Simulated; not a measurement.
# Al4Sr, PBE0: a self-consistent calculation at fixed positions

Program: an electronic-structure code (development build), plane waves with its own PAW datasets. The cell is strained, with displaced atoms. It was generated, and needn't be a real material.

## Input

Lengths are in Å, energies in eV and positions fractional. Keys for the starting density, mixing and convergence are left out.

```yaml
crystal:
  lattice:
    - [0.003365, 4.365991, 0.012346]
    - [4.404445, 0.003365, 0.000412]
    - [2.203391, 2.169277, -5.513223]
  atoms:
    - { symbol: Al, position: [0.750246, 0.241231, 0.486733] }
    - { symbol: Al, position: [0.252429, 0.783462, 0.47632] }
    - { symbol: Al, position: [0.396721, 0.417972, 0.221089] }
    - { symbol: Al, position: [0.58947, 0.59085, 0.79491] }
    - { symbol: Sr, position: [0.985946, 0.030185, 0.998341] }
kpoints:
  mp_grid: { grid: [3, 3, 2], shift: [0, 0, 0] }
magnetization:
  spin_polarized: false
scf:
  occupations: { method: fermi_dirac }
hamiltonian:
  pseudopotentials: { kind: paw }
  xc: pbe0
basis:
  ecutwfc: 420
```

## Result

The hybrid ran on the mesh above. Its free energy and density were then corrected to a 5×5×3 mesh, by adding the change that a PBE run showed between the two meshes.

- Free energy: -5699.4942 eV per cell, -1139.8988 eV per atom (its zero depends on the PAW datasets)
- Valence electrons: 22
- k-points at the start of the run: 10
- Spin: not polarised

Electrons near each atom are the smooth valence density's integral over a sphere (radii in Å: Al 1.40, Sr 1.40). The spheres may overlap, only waves up to 11 Å⁻¹ are summed, and the values aren't ionic charges.

| Atom | Electrons |
|---|---|
| Al 1 | 2.04 |
| Al 2 | 2.04 |
| Al 3 | 2.34 |
| Al 4 | 2.18 |
| Sr 5 | 8.09 |

Long-wave Fourier components of the smooth valence density, as its integral over the cell times exp(-iG·r), in electrons:

| h k l | d, Å | Re | Im |
|---|---|---|---|
| 0 0 1 | 5.519 | 4.73 | -0.41 |
| 0 1 0 | 4.091 | 4.25 | -1.17 |
| 0 1 1 | 4.091 | 4.10 | -0.98 |
| 1 0 0 | 4.068 | 4.08 | 0.46 |
| 1 0 1 | 4.052 | 4.23 | 0.64 |
| 1 1 1 | 3.103 | 4.73 | -0.52 |
| 1 -1 0 | 3.098 | 4.59 | 1.30 |
| 0 1 -1 | 2.824 | 4.30 | -0.84 |
| 0 1 2 | 2.824 | 4.67 | -0.73 |
| 1 0 -1 | 2.821 | 4.55 | 0.33 |
| 1 0 2 | 2.806 | 4.60 | 0.46 |
| 0 0 2 | 2.760 | 4.07 | 0.28 |
| 1 1 0 | 2.710 | 4.81 | -0.42 |
| 1 -1 -1 | 2.706 | 4.50 | 1.04 |

This state isn't known to be the ground state.
